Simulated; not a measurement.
# S2CuSc, a composed functional: a self-consistent calculation at fixed positions

Program: an electronic-structure code (development build), plane waves with its own PAW datasets. The cell matches entry 1527295 of the Crystallography Open Database, at 1.039 times its volume per atom.

## Input

Lengths are in Å, energies in eV and positions fractional. Keys for the starting density, mixing and convergence are left out.

```yaml
crystal:
  lattice:
    - [1.890364, 3.274204, 0.0]
    - [-1.890364, 3.274204, 0.0]
    - [0.0, 0.0, 6.17547]
  atoms:
    - { symbol: S, position: [0.3333, 0.3334, 0.776] }
    - { symbol: S, position: [0.6667, 0.6666, 0.2542] }
    - { symbol: Cu, position: [0.3333, 0.3334, 0.4126] }
    - { symbol: Sc, position: [0.0, 0.0, 0.0] }
kpoints:
  mp_grid: { grid: [3, 3, 2], shift: [0, 0, 0] }
magnetization:
  spin_polarized: false
scf:
  occupations: { method: fermi_dirac, width: 0.0573 }
hamiltonian:
  pseudopotentials: { kind: paw }
  xc: { exchange: pbe, correlation: pbe, exx: { coeff: 0.099 } }
basis:
  ecutwfc: 420
```

## Result

The hybrid ran on the mesh above. Its free energy and density were then corrected to a 6×6×3 mesh, by adding the change that a PBE run showed between the two meshes.

- Free energy: -10570.8004 eV per cell, -2642.7001 eV per atom (its zero depends on the PAW datasets)
- Valence electrons: 42
- k-points at the start of the run: 8
- Spin: not polarised

Electrons near each atom are the smooth valence density's integral over a sphere (radii in Å: S 1.32, Cu 1.40, Sc 1.40). The spheres may overlap, only waves up to 11 Å⁻¹ are summed, and the values aren't ionic charges.

| Atom | Electrons |
|---|---|
| S 1 | 5.44 |
| S 2 | 5.48 |
| Cu 3 | 18.67 |
| Sc 4 | 9.44 |

Long-wave Fourier components of the smooth valence density, as its integral over the cell times exp(-iG·r), in electrons:

| h k l | d, Å | Re | Im |
|---|---|---|---|
| 0 0 1 | 6.176 | -5.14 | -9.21 |
| 0 1 0 | 3.274 | -3.95 | -13.1 |
| 1 0 0 | 3.274 | -3.94 | -13.1 |
| 1 1 0 | 3.274 | -3.94 | 13.1 |
| 0 0 2 | 3.088 | 7.73 | 14.2 |
| 0 1 1 | 2.893 | 9.74 | 13.9 |
| 0 1 -1 | 2.893 | 14.2 | 6.41 |
| 1 0 1 | 2.893 | 9.73 | 13.9 |
| 1 0 -1 | 2.893 | 14.2 | 6.42 |
| 1 1 1 | 2.893 | 14.2 | -6.42 |
| 1 1 -1 | 2.893 | 9.73 | -13.9 |
| 0 1 2 | 2.246 | 13.1 | -10.7 |
| 0 1 -2 | 2.246 | -6.87 | 0.82 |
| 1 0 2 | 2.246 | 13.2 | -10.7 |

This state isn't known to be the ground state.
